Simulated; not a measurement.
# H2Y2Ge, a composed functional: a self-consistent calculation at fixed positions

Program: an electronic-structure code (development build), plane waves with its own PAW datasets. The cell is a known structure type with other elements put in, at an estimated volume. It was generated, and needn't be a real material.

## Input

Lengths are in Å, energies in eV and positions fractional. Keys for the starting density, mixing and convergence are left out.

```yaml
crystal:
  lattice:
    - [1.932905, 3.347887, 0.0]
    - [-1.932905, 3.347887, 0.0]
    - [0.0, 0.0, 6.342165]
  atoms:
    - { symbol: H, position: [0.3333, 0.3334, 0.607] }
    - { symbol: H, position: [0.6667, 0.6666, 0.393] }
    - { symbol: "Y", position: [0.3333, 0.3334, 0.2265] }
    - { symbol: "Y", position: [0.6667, 0.6666, 0.7735] }
    - { symbol: Ge, position: [0.0, 0.0, 0.0] }
kpoints:
  mp_grid: { grid: [3, 3, 2], shift: [0, 0, 0] }
magnetization:
  spin_polarized: false
scf:
  occupations: { method: methfessel_paxton, width: 0.1313 }
hamiltonian:
  pseudopotentials: { kind: paw }
  xc:
    exchange: pbe
    correlation: pbe
    exx: { coeff: 0.189, omega: 0.145 }
basis:
  ecutwfc: 420
```

## Result

The hybrid ran on the mesh above. Its free energy and density were then corrected to a 5×5×3 mesh, by adding the change that a PBE run showed between the two meshes.

- Free energy: -12030.9575 eV per cell, -2406.1915 eV per atom (its zero depends on the PAW datasets)
- Valence electrons: 38
- k-points at the start of the run: 8
- Spin: not polarised

Electrons near each atom are the smooth valence density's integral over a sphere (radii in Å: H 0.66, Y 1.40, Ge 1.40). The spheres may overlap, only waves up to 11 Å⁻¹ are summed, and the values aren't ionic charges.

| Atom | Electrons |
|---|---|
| H 1 | 0.63 |
| H 2 | 0.63 |
| Y 3 | 9.01 |
| Y 4 | 9.01 |
| Ge 5 | 13.59 |

Long-wave Fourier components of the smooth valence density, as its integral over the cell times exp(-iG·r), in electrons:

| h k l | d, Å | Re | Im |
|---|---|---|---|
| 0 0 1 | 6.342 | 14.1 | 0.00 |
| 0 1 0 | 3.348 | 3.70 | 0.00 |
| 1 0 0 | 3.348 | 3.71 | 0.00 |
| 1 1 0 | 3.348 | 3.71 | 0.00 |
| 0 0 2 | 3.171 | -0.15 | 0.00 |
| 0 1 1 | 2.961 | 1.53 | 0.00 |
| 0 1 -1 | 2.961 | 17.6 | 0.00 |
| 1 0 1 | 2.961 | 1.53 | 0.00 |
| 1 0 -1 | 2.961 | 17.6 | 0.00 |
| 1 1 1 | 2.961 | 17.6 | 0.00 |
| 1 1 -1 | 2.961 | 1.53 | 0.00 |
| 0 1 2 | 2.302 | 8.70 | 0.00 |
| 0 1 -2 | 2.302 | 14.3 | 0.00 |
| 1 0 2 | 2.302 | 8.70 | 0.00 |

This state isn't known to be the ground state.
